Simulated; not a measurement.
# Ge4La2, a composed functional: a self-consistent calculation at fixed positions

Program: an electronic-structure code (development build), plane waves with its own PAW datasets. The cell is a known structure type with other elements put in, at an estimated volume. It was generated, and needn't be a real material.

## Input

Lengths are in Å, energies in eV and positions fractional. Keys for the starting density, mixing and convergence are left out.

```yaml
crystal:
  lattice:
    - [0.0, 4.300555, 0.0]
    - [4.300555, 0.0, 0.0]
    - [2.150277, 2.150277, -7.243523]
  atoms:
    - { symbol: Ge, position: [0.415, 0.415, 0.17] }
    - { symbol: Ge, position: [0.165, 0.665, 0.67] }
    - { symbol: Ge, position: [0.335, 0.835, 0.33] }
    - { symbol: Ge, position: [0.585, 0.585, 0.83] }
    - { symbol: La, position: [0.0, 0.0, 0.0] }
    - { symbol: La, position: [0.75, 0.25, 0.5] }
kpoints:
  mp_grid: { grid: [3, 3, 2], shift: [0, 0, 0] }
magnetization:
  spin_polarized: false
scf:
  occupations: { method: methfessel_paxton, width: 0.0483 }
hamiltonian:
  pseudopotentials: { kind: paw }
  xc:
    exchange: pbe
    correlation: pbe
    exx: { coeff: 0.27, omega: 0.308 }
basis:
  ecutwfc: 420
```

## Result

The hybrid ran on the mesh above. Its free energy and density were then corrected to a 5×5×3 mesh, by adding the change that a PBE run showed between the two meshes.

- Free energy: -29697.6638 eV per cell, -4949.6106 eV per atom (its zero depends on the PAW datasets)
- Valence electrons: 78
- k-points at the start of the run: 8
- Spin: not polarised

Electrons near each atom are the smooth valence density's integral over a sphere (radii in Å: Ge 1.40, La 1.40). The spheres may overlap, only waves up to 11 Å⁻¹ are summed, and the values aren't ionic charges.

| Atom | Electrons |
|---|---|
| Ge 1 | 13.22 |
| Ge 2 | 13.22 |
| Ge 3 | 13.22 |
| Ge 4 | 13.22 |
| La 5 | 8.17 |
| La 6 | 8.17 |

Long-wave Fourier components of the smooth valence density, as its integral over the cell times exp(-iG·r), in electrons:

| h k l | d, Å | Re | Im |
|---|---|---|---|
| 0 1 0 | 4.123 | -13.3 | 13.3 |
| 0 1 1 | 4.123 | -13.3 | -13.3 |
| 1 0 0 | 4.123 | -13.3 | -13.3 |
| 1 0 1 | 4.123 | -13.3 | 13.3 |
| 0 0 2 | 3.622 | -12.5 | 0.00 |
| 0 1 -1 | 3.212 | 4.98 | 4.98 |
| 1 0 -1 | 3.212 | 4.98 | -4.98 |
| 0 1 2 | 3.212 | 4.98 | -4.98 |
| 1 0 2 | 3.212 | 4.98 | 4.98 |
| 1 1 0 | 2.804 | 24.8 | 0.00 |
| 1 1 2 | 2.804 | 24.8 | 0.00 |
| 1 -1 1 | 2.804 | 24.8 | 0.00 |
| 1 -1 -1 | 2.804 | 24.8 | 0.00 |
| 0 1 3 | 2.403 | 17.5 | 17.5 |

This state isn't known to be the ground state.
